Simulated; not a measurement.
# Ga4ErH2, PBE: a self-consistent calculation at fixed positions

Program: an electronic-structure code (development build), plane waves with its own PAW datasets. The cell is a known structure type with other elements put in, then strained and with its atoms displaced. It was generated, and needn't be a real material.

## Input

Lengths are in Å, energies in eV and positions fractional. Keys for the starting density, mixing and convergence are left out.

```yaml
crystal:
  lattice:
    - [0.134501, 0.104572, 5.095105]
    - [3.292434, -3.232553, 2.566369]
    - [3.092991, 3.167611, -2.397248]
  atoms:
    - { symbol: Ga, position: [0.30501, 0.978568, 0.606913] }
    - { symbol: Ga, position: [0.306039, 0.407449, 6.0e-06] }
    - { symbol: Ga, position: [0.691084, 0.005539, 0.376056] }
    - { symbol: Ga, position: [0.689515, 0.596701, 0.992542] }
    - { symbol: Er, position: [0.017667, 0.974949, 0.010172] }
    - { symbol: H, position: [0.791873, 0.461799, 0.512747] }
    - { symbol: H, position: [0.238189, 0.523845, 0.493948] }
kpoints:
  mp_grid: { grid: [5, 4, 4], shift: [0.5, 0.5, 0.0] }
magnetization:
  spin_polarized: false
scf:
  occupations: { method: fermi_dirac }
  lower_state_search: "off"
hamiltonian:
  pseudopotentials: { kind: paw }
  xc: pbe
basis:
  ecutwfc: 420
```

## Result

- Free energy: -27247.1069 eV per cell, -3892.4438 eV per atom (its zero depends on the PAW datasets)
- Energy extrapolated to zero smearing: -27246.8409 eV per cell
- Valence electrons: 76
- k-points at the start of the run: 40
- Spin: not polarised

Electrons near each atom are the smooth valence density's integral over a sphere (radii in Å: Ga 1.40, Er 1.40, H 0.66). The spheres may overlap, only waves up to 11 Å⁻¹ are summed, and the values aren't ionic charges.

| Atom | Electrons |
|---|---|
| Ga 1 | 12.11 |
| Ga 2 | 12.14 |
| Ga 3 | 12.09 |
| Ga 4 | 12.13 |
| Er 5 | 20.24 |
| H 6 | 0.49 |
| H 7 | 0.49 |

Long-wave Fourier components of the smooth valence density, as its integral over the cell times exp(-iG·r), in electrons:

| h k l | d, Å | Re | Im |
|---|---|---|---|
| 0 1 0 | 4.603 | 19.7 | 4.08 |
| 0 0 1 | 4.503 | 21.5 | -1.49 |
| 1 0 0 | 4.089 | 2.51 | -2.14 |
| 1 1 0 | 4.085 | 6.82 | 0.44 |
| 1 1 -1 | 3.927 | 2.49 | 1.92 |
| 1 0 -1 | 3.877 | 2.32 | -0.41 |
| 0 1 -1 | 3.250 | -12.2 | 4.10 |
| 0 1 1 | 3.189 | -14.3 | -0.26 |
| 1 0 1 | 2.567 | 20.8 | -1.53 |
| 1 1 1 | 2.551 | 23.4 | 1.32 |
| 1 -1 0 | 2.547 | 18.4 | -2.75 |
| 1 2 0 | 2.544 | 21.4 | 2.11 |
| 2 1 -1 | 2.543 | 44.4 | 0.33 |
| 1 2 -1 | 2.519 | 16.5 | 2.48 |

This state isn't known to be the ground state.
